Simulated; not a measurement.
# V2F4, r2SCAN: a self-consistent calculation at fixed positions

Program: an electronic-structure code (development build), plane waves with its own PAW datasets. The cell is a known structure type with other elements put in, at an estimated volume. It was generated, and needn't be a real material.

## Input

Lengths are in Å, energies in eV and positions fractional. Keys for the starting density, mixing and convergence are left out.

```yaml
crystal:
  lattice:
    - [4.81720076, 0.0, 0.0]
    - [0.0, 4.81720076, 0.0]
    - [0.0, 0.0, 3.166595]
  atoms:
    - { symbol: V, position: [0.0, 0.0, 0.0], spin: 3.0 }
    - { symbol: V, position: [0.5, 0.5, 0.5], spin: 3.0 }
    - { symbol: F, position: [0.304, 0.304, 0.0] }
    - { symbol: F, position: [0.696, 0.696, 0.0] }
    - { symbol: F, position: [0.804, 0.196, 0.5] }
    - { symbol: F, position: [0.196, 0.804, 0.5] }
kpoints:
  mp_grid: { grid: [4, 4, 6], shift: [0.0, 0.0, 0.0] }
magnetization:
  spin_polarized: true
scf:
  occupations: { method: fermi_dirac, width: 0.0666 }
hamiltonian:
  pseudopotentials: { kind: paw }
  xc: r2scan
basis:
  ecutwfc: 500
```

## Result

- Free energy: -9079.7695 eV per cell, -1513.2949 eV per atom (its zero depends on the PAW datasets)
- Energy extrapolated to zero smearing: -9079.7695 eV per cell
- Valence electrons: 54
- k-points at the start of the run: 24
- Spin: collinear
- Total spin moment of the cell: about 6.0 μB

Electrons near each atom are the smooth valence density's integral over a sphere (radii in Å: V 1.40, F 0.96). The spheres may overlap, only waves up to 11 Å⁻¹ are summed, and the values aren't ionic charges. The spin moments are the program's own, from other spheres that don't overlap.

| Atom | Electrons | Spin moment, μB |
|---|---|---|
| V 1 | 12.30 | 2.27 |
| V 2 | 12.30 | 2.27 |
| F 3 | 6.79 | 0.04 |
| F 4 | 6.79 | 0.04 |
| F 5 | 6.79 | 0.04 |
| F 6 | 6.79 | 0.04 |

Long-wave Fourier components of the smooth valence density, as its integral over the cell times exp(-iG·r), in electrons:

| h k l | d, Å | Re | Im |
|---|---|---|---|
| 1 1 0 | 3.406 | 20.6 | 0.00 |
| 1 -1 0 | 3.406 | 20.6 | 0.00 |
| 0 1 1 | 2.646 | 8.57 | 0.00 |
| 0 1 -1 | 2.646 | 8.57 | 0.00 |
| 1 0 1 | 2.646 | 8.57 | 0.00 |
| 1 0 -1 | 2.646 | 8.57 | 0.00 |
| 0 2 0 | 2.409 | -0.59 | 0.00 |
| 2 0 0 | 2.409 | -0.59 | 0.00 |
| 1 1 1 | 2.319 | -16.4 | 0.00 |
| 1 1 -1 | 2.319 | -16.4 | 0.00 |
| 1 -1 1 | 2.319 | 16.4 | 0.00 |
| 1 -1 -1 | 2.319 | 16.4 | 0.00 |
| 1 2 0 | 2.154 | 10.3 | 0.00 |
| 1 -2 0 | 2.154 | -10.3 | 0.00 |

This state isn't known to be the ground state.
